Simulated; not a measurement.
# Al2O4H4, a composed functional: a self-consistent calculation at fixed positions

Program: an electronic-structure code (development build), plane waves with its own PAW datasets. The cell matches entry 9017379 of the Crystallography Open Database, at 1.039 times its volume per atom.

## Input

Lengths are in Å, energies in eV and positions fractional. Keys for the starting density, mixing and convergence are left out.

```yaml
crystal:
  lattice:
    - [1.456388, 6.1982577, 0.0]
    - [1.456388, -6.1982577, 0.0]
    - [0.0, 0.0, -3.75642774]
  atoms:
    - { symbol: Al, position: [0.6828, 0.3172, 0.75] }
    - { symbol: Al, position: [0.3172, 0.6828, 0.25] }
    - { symbol: O, position: [0.2902, 0.7098, 0.75] }
    - { symbol: O, position: [0.7098, 0.2902, 0.25] }
    - { symbol: O, position: [0.082, 0.918, 0.75] }
    - { symbol: O, position: [0.918, 0.082, 0.25] }
    - { symbol: H, position: [0.0186, 0.9814, 0.6076] }
    - { symbol: H, position: [0.9814, 0.0186, 0.1076] }
    - { symbol: H, position: [0.9814, 0.0186, 0.3924] }
    - { symbol: H, position: [0.0186, 0.9814, 0.8924] }
kpoints:
  mp_grid: { grid: [6, 6, 5], shift: [0.5, 0.5, 0.5] }
magnetization:
  spin_polarized: false
scf:
  occupations: { method: fermi_dirac }
  lower_state_search: "off"
hamiltonian:
  pseudopotentials: { kind: paw }
  xc: { exchange: r2scan, correlation: pbe }
basis:
  ecutwfc: 500
```

## Result

- Free energy: -3415.1464 eV per cell, -341.5146 eV per atom (its zero depends on the PAW datasets)
- Energy extrapolated to zero smearing: -3415.1276 eV per cell
- Valence electrons: 34
- k-points at the start of the run: 36
- Spin: not polarised

Electrons near each atom are the smooth valence density's integral over a sphere (radii in Å: Al 1.40, O 0.95, H 0.66). The spheres may overlap, only waves up to 11 Å⁻¹ are summed, and the values aren't ionic charges.

| Atom | Electrons |
|---|---|
| Al 1 | 3.58 |
| Al 2 | 3.58 |
| O 3 | 5.93 |
| O 4 | 5.93 |
| O 5 | 6.24 |
| O 6 | 6.24 |
| H 7 | 1.28 |
| H 8 | 1.28 |
| H 9 | 1.28 |
| H 10 | 1.28 |

Long-wave Fourier components of the smooth valence density, as its integral over the cell times exp(-iG·r), in electrons:

| h k l | d, Å | Re | Im |
|---|---|---|---|
| 1 -1 0 | 6.198 | -3.34 | 0.00 |
| 1 -1 1 | 3.212 | 4.45 | 0.00 |
| 1 -1 -1 | 3.212 | -4.45 | 0.00 |
| 2 -2 0 | 3.099 | 2.79 | 0.00 |
| 0 1 0 | 2.836 | 7.20 | 0.00 |
| 1 0 0 | 2.836 | 7.20 | 0.00 |
| 2 -2 1 | 2.391 | 13.4 | 0.00 |
| 2 -2 -1 | 2.391 | -13.4 | 0.00 |
| 1 -2 0 | 2.381 | 7.25 | 0.00 |
| 2 -1 0 | 2.381 | 7.25 | 0.00 |
| 0 1 1 | 2.263 | -10.6 | 0.00 |
| 0 1 -1 | 2.263 | 10.6 | 0.00 |
| 1 0 1 | 2.263 | 10.6 | 0.00 |
| 1 0 -1 | 2.263 | -10.6 | 0.00 |

This state isn't known to be the ground state.
